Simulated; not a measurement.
# Ba2I2F2, r2SCAN with spin-orbit coupling: a self-consistent calculation at fixed positions

Program: an electronic-structure code (development build), plane waves with its own PAW datasets. The cell is strained, with displaced atoms. It was generated, and needn't be a real material.

## Input

Lengths are in Å, energies in eV and positions fractional. Keys for the starting density, mixing and convergence are left out.

```yaml
crystal:
  lattice:
    - [4.552624, -0.040206, 0.050202]
    - [-0.040206, 4.522071, 0.048398]
    - [0.085885, 0.082798, 7.960541]
  atoms:
    - { symbol: Ba, position: [0.265005, 0.187983, 0.147202] }
    - { symbol: Ba, position: [0.748522, 0.72836, 0.830764] }
    - { symbol: I, position: [0.258431, 0.239395, 0.699227] }
    - { symbol: I, position: [0.682064, 0.755143, 0.354348] }
    - { symbol: F, position: [0.75606, 0.272742, 0.999598] }
    - { symbol: F, position: [0.276118, 0.697362, 0.022291] }
kpoints:
  mp_grid: { grid: [4, 4, 3], shift: [0.5, 0.0, 0.5] }
magnetization:
  noncollinear: true
  spin_orbit: true
scf:
  occupations: { method: gaussian, width: 0.0892 }
hamiltonian:
  pseudopotentials: { kind: paw_fr }
  xc: r2scan
basis:
  ecutwfc: 500
```

## Result

- Free energy: -28566.0309 eV per cell, -4761.0052 eV per atom (its zero depends on the PAW datasets)
- Energy extrapolated to zero smearing: -28566.0309 eV per cell
- Valence electrons: 68
- k-points at the start of the run: 24
- Spin: spinor wavefunctions, with every site's spin moment under 0.01 μB

Electrons near each atom are the smooth valence density's integral over a sphere (radii in Å: Ba 1.40, I 1.40, F 0.96). The spheres may overlap, only waves up to 11 Å⁻¹ are summed, and the values aren't ionic charges.

| Atom | Electrons |
|---|---|
| Ba 1 | 7.41 |
| Ba 2 | 7.38 |
| I 3 | 15.24 |
| I 4 | 15.19 |
| F 5 | 6.76 |
| F 6 | 6.77 |

Long-wave Fourier components of the smooth valence density, as the integral over the cell of the density times exp(-iG·r), in electrons:

| h k l | d, Å | Re | Im |
|---|---|---|---|
| 0 0 1 | 7.958 | 8.08 | 2.10 |
| 1 0 0 | 4.551 | -7.67 | -1.09 |
| 0 1 0 | 4.521 | -0.23 | 0.11 |
| 1 0 1 | 3.989 | 13.6 | 0.46 |
| 0 0 2 | 3.979 | -5.21 | 2.39 |
| 0 1 1 | 3.967 | 11.7 | -5.88 |
| 1 0 -1 | 3.914 | -9.08 | -7.40 |
| 0 1 -1 | 3.895 | -16.8 | -3.01 |
| 1 -1 0 | 3.237 | 16.9 | 3.32 |
| 1 1 0 | 3.179 | -16.6 | -5.97 |
| 1 0 2 | 3.029 | -22.0 | 1.98 |
| 0 1 2 | 3.019 | -23.8 | 2.91 |
| 1 -1 1 | 2.999 | -11.3 | 2.10 |
| 1 -1 -1 | 2.998 | -19.7 | -5.10 |

This state isn't known to be the ground state.
